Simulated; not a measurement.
# CuBr6Rb2, PBE: a self-consistent calculation at fixed positions

Program: an electronic-structure code (development build), plane waves with its own PAW datasets. The cell is a known structure type with other elements put in, then strained and with its atoms displaced. It was generated, and needn't be a real material.

## Input

Lengths are in Å, energies in eV and positions fractional. Keys for the starting density, mixing and convergence are left out.

```yaml
crystal:
  lattice:
    - [-0.136115, 5.30911, 5.219069]
    - [5.010924, -0.081212, 5.164166]
    - [5.021275, 5.264558, -0.091563]
  atoms:
    - { symbol: Cu, position: [0.024909, 0.00986, 0.992775] }
    - { symbol: Br, position: [0.761848, 0.205752, 0.205192] }
    - { symbol: Br, position: [0.202306, 0.759917, 0.210386] }
    - { symbol: Br, position: [0.185104, 0.780213, 0.800567] }
    - { symbol: Br, position: [0.8127, 0.18923, 0.782653] }
    - { symbol: Br, position: [0.198131, 0.21148, 0.802649] }
    - { symbol: Br, position: [0.759472, 0.841557, 0.224903] }
    - { symbol: Rb, position: [0.247826, 0.264199, 0.239873] }
    - { symbol: Rb, position: [0.757144, 0.751782, 0.698757] }
kpoints:
  mp_grid: { grid: [3, 3, 3], shift: [0.0, 0.0, 0.0] }
magnetization:
  spin_polarized: false
scf:
  occupations: { method: fermi_dirac }
  lower_state_search: "off"
hamiltonian:
  pseudopotentials: { kind: paw }
  xc: pbe
basis:
  ecutwfc: 420
```

## Result

- Free energy: -29860.8195 eV per cell, -3317.8688 eV per atom (its zero depends on the PAW datasets)
- Energy extrapolated to zero smearing: -29860.7215 eV per cell
- Valence electrons: 79
- k-points at the start of the run: 14
- Spin: not polarised

Electrons near each atom are the smooth valence density's integral over a sphere (radii in Å: Cu 1.40, Br 1.40, Rb 1.40). The spheres may overlap, only waves up to 11 Å⁻¹ are summed, and the values aren't ionic charges.

| Atom | Electrons |
|---|---|
| Cu 1 | 20.31 |
| Br 2 | 6.30 |
| Br 3 | 6.29 |
| Br 4 | 6.23 |
| Br 5 | 6.19 |
| Br 6 | 6.55 |
| Br 7 | 6.18 |
| Rb 8 | 7.45 |
| Rb 9 | 7.45 |

Long-wave Fourier components of the smooth valence density, as its integral over the cell times exp(-iG·r), in electrons:

| h k l | d, Å | Re | Im |
|---|---|---|---|
| 1 0 0 | 6.113 | 26.4 | -2.28 |
| 0 0 1 | 6.042 | 24.2 | 0.30 |
| 0 1 0 | 6.023 | 26.4 | -1.28 |
| 1 1 1 | 5.899 | 29.9 | -2.09 |
| 1 0 1 | 5.326 | 16.0 | -2.00 |
| 1 1 0 | 5.236 | 15.4 | 0.80 |
| 0 1 1 | 5.082 | 15.4 | -3.01 |
| 0 1 -1 | 3.748 | 20.1 | -4.24 |
| 1 -1 0 | 3.722 | 19.8 | 1.62 |
| 2 1 1 | 3.720 | 19.7 | -1.84 |
| 1 0 -1 | 3.700 | 19.6 | -8.66 |
| 1 1 2 | 3.633 | 19.5 | -2.51 |
| 1 2 1 | 3.596 | 20.4 | -0.69 |
| 2 0 1 | 3.217 | 11.8 | -3.00 |

This state isn't known to be the ground state.
